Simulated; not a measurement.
# SrAs, a composed functional: a self-consistent calculation at fixed positions

Program: an electronic-structure code (development build), plane waves with its own PAW datasets. The cell is a known structure type with other elements put in, at an estimated volume. It was generated, and needn't be a real material.

## Input

Lengths are in Å, energies in eV and positions fractional. Keys for the starting density, mixing and convergence are left out.

```yaml
crystal:
  lattice:
    - [0.0, 3.015124, 3.015124]
    - [3.015124, 0.0, 3.015124]
    - [3.015124, 3.015124, 0.0]
  atoms:
    - { symbol: Sr, position: [0.0, 0.0, 0.0] }
    - { symbol: As, position: [0.5, 0.5, 0.5] }
kpoints:
  mp_grid: { grid: [5, 5, 5], shift: [0.0, 0.0, 0.0] }
magnetization:
  spin_polarized: false
scf:
  occupations: { method: fermi_dirac, width: 0.1206 }
  lower_state_search: "off"
hamiltonian:
  pseudopotentials: { kind: paw }
  xc: { exchange: r2scan, correlation: pbe }
basis:
  ecutwfc: 500
```

## Result

- Free energy: -8420.5144 eV per cell, -4210.2572 eV per atom (its zero depends on the PAW datasets)
- Energy extrapolated to zero smearing: -8420.4639 eV per cell
- Valence electrons: 25
- k-points at the start of the run: 10
- Spin: not polarised

Electrons near each atom are the smooth valence density's integral over a sphere (radii in Å: Sr 1.40, As 1.40). The spheres may overlap, only waves up to 11 Å⁻¹ are summed, and the values aren't ionic charges.

| Atom | Electrons |
|---|---|
| Sr 1 | 8.12 |
| As 2 | 14.10 |

Long-wave Fourier components of the smooth valence density, as the integral over the cell of the density times exp(-iG·r), in electrons:

| h k l | d, Å | Re | Im |
|---|---|---|---|
| 0 0 1 | 3.482 | -5.64 | 0.00 |
| 0 1 0 | 3.482 | -5.64 | 0.00 |
| 1 0 0 | 3.482 | -5.64 | 0.00 |
| 1 1 1 | 3.482 | -5.64 | 0.00 |
| 0 1 1 | 3.015 | 14.8 | 0.00 |
| 1 0 1 | 3.015 | 14.8 | 0.00 |
| 1 1 0 | 3.015 | 14.8 | 0.00 |
| 0 1 -1 | 2.132 | 10.3 | 0.00 |
| 1 0 -1 | 2.132 | 10.3 | 0.00 |
| 1 1 2 | 2.132 | 10.3 | 0.00 |
| 1 2 1 | 2.132 | 10.3 | 0.00 |
| 1 -1 0 | 2.132 | 10.3 | 0.00 |
| 2 1 1 | 2.132 | 10.3 | 0.00 |
| 0 1 2 | 1.818 | -4.60 | 0.00 |

This state isn't known to be the ground state.
